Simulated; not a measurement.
# Li4Pt2, r2SCAN: a self-consistent calculation at fixed positions

Program: an electronic-structure code (development build), plane waves with its own PAW datasets. The cell is strained, with displaced atoms. It was generated, and needn't be a real material.

## Input

Lengths are in Å, energies in eV and positions fractional. Keys for the starting density, mixing and convergence are left out.

```yaml
crystal:
  lattice:
    - [4.216813, 0.058433, 0.050042]
    - [-2.026168, 3.766814, 2.775745]
    - [2.089436, -3.647053, 2.661716]
  atoms:
    - { symbol: Li, position: [0.34623, 0.07197, 0.402018] }
    - { symbol: Li, position: [0.337692, 0.579963, 0.907795] }
    - { symbol: Li, position: [0.630606, 0.441832, 0.086197] }
    - { symbol: Li, position: [0.631133, 0.890585, 0.604416] }
    - { symbol: Pt, position: [0.031508, 0.009911, 0.975737] }
    - { symbol: Pt, position: [0.963312, 0.479618, 0.492968] }
kpoints:
  mp_grid: { grid: [5, 4, 4], shift: [0.0, 0.5, 0.0] }
magnetization:
  spin_polarized: false
scf:
  occupations: { method: cold, width: 0.115 }
  lower_state_search: "off"
hamiltonian:
  pseudopotentials: { kind: paw }
  xc: r2scan
basis:
  ecutwfc: 500
```

## Result

- Free energy: -25897.0394 eV per cell, -4316.1732 eV per atom (its zero depends on the PAW datasets)
- Energy extrapolated to zero smearing: -25897.0387 eV per cell
- Valence electrons: 48
- k-points at the start of the run: 40
- Spin: not polarised

Electrons near each atom are the smooth valence density's integral over a sphere (radii in Å: Li 1.40, Pt 1.40). The spheres may overlap, only waves up to 11 Å⁻¹ are summed, and the values aren't ionic charges.

| Atom | Electrons |
|---|---|
| Li 1 | 2.83 |
| Li 2 | 2.88 |
| Li 3 | 2.85 |
| Li 4 | 2.90 |
| Pt 5 | 16.98 |
| Pt 6 | 16.97 |

Long-wave Fourier components of the smooth valence density, as its integral over the cell times exp(-iG·r), in electrons:

| h k l | d, Å | Re | Im |
|---|---|---|---|
| 0 1 0 | 4.486 | -0.22 | -1.99 |
| 0 0 1 | 4.304 | 0.04 | 1.70 |
| 0 1 -1 | 3.732 | 21.8 | -1.70 |
| 1 0 0 | 3.713 | 20.1 | -0.04 |
| 1 -1 1 | 3.629 | 21.8 | 1.95 |
| 1 0 1 | 3.367 | 0.24 | -3.88 |
| 1 -1 0 | 3.294 | 0.37 | -2.72 |
| 0 1 1 | 2.716 | 12.6 | 2.43 |
| 1 1 0 | 2.562 | 0.10 | -6.07 |
| 1 -2 1 | 2.477 | -0.69 | 1.66 |
| 1 0 -1 | 2.463 | -0.27 | -4.55 |
| 1 -1 2 | 2.442 | 0.53 | -1.01 |
| 0 2 -1 | 2.300 | 0.95 | -3.72 |
| 0 2 0 | 2.243 | 18.4 | 1.02 |

This state isn't known to be the ground state.
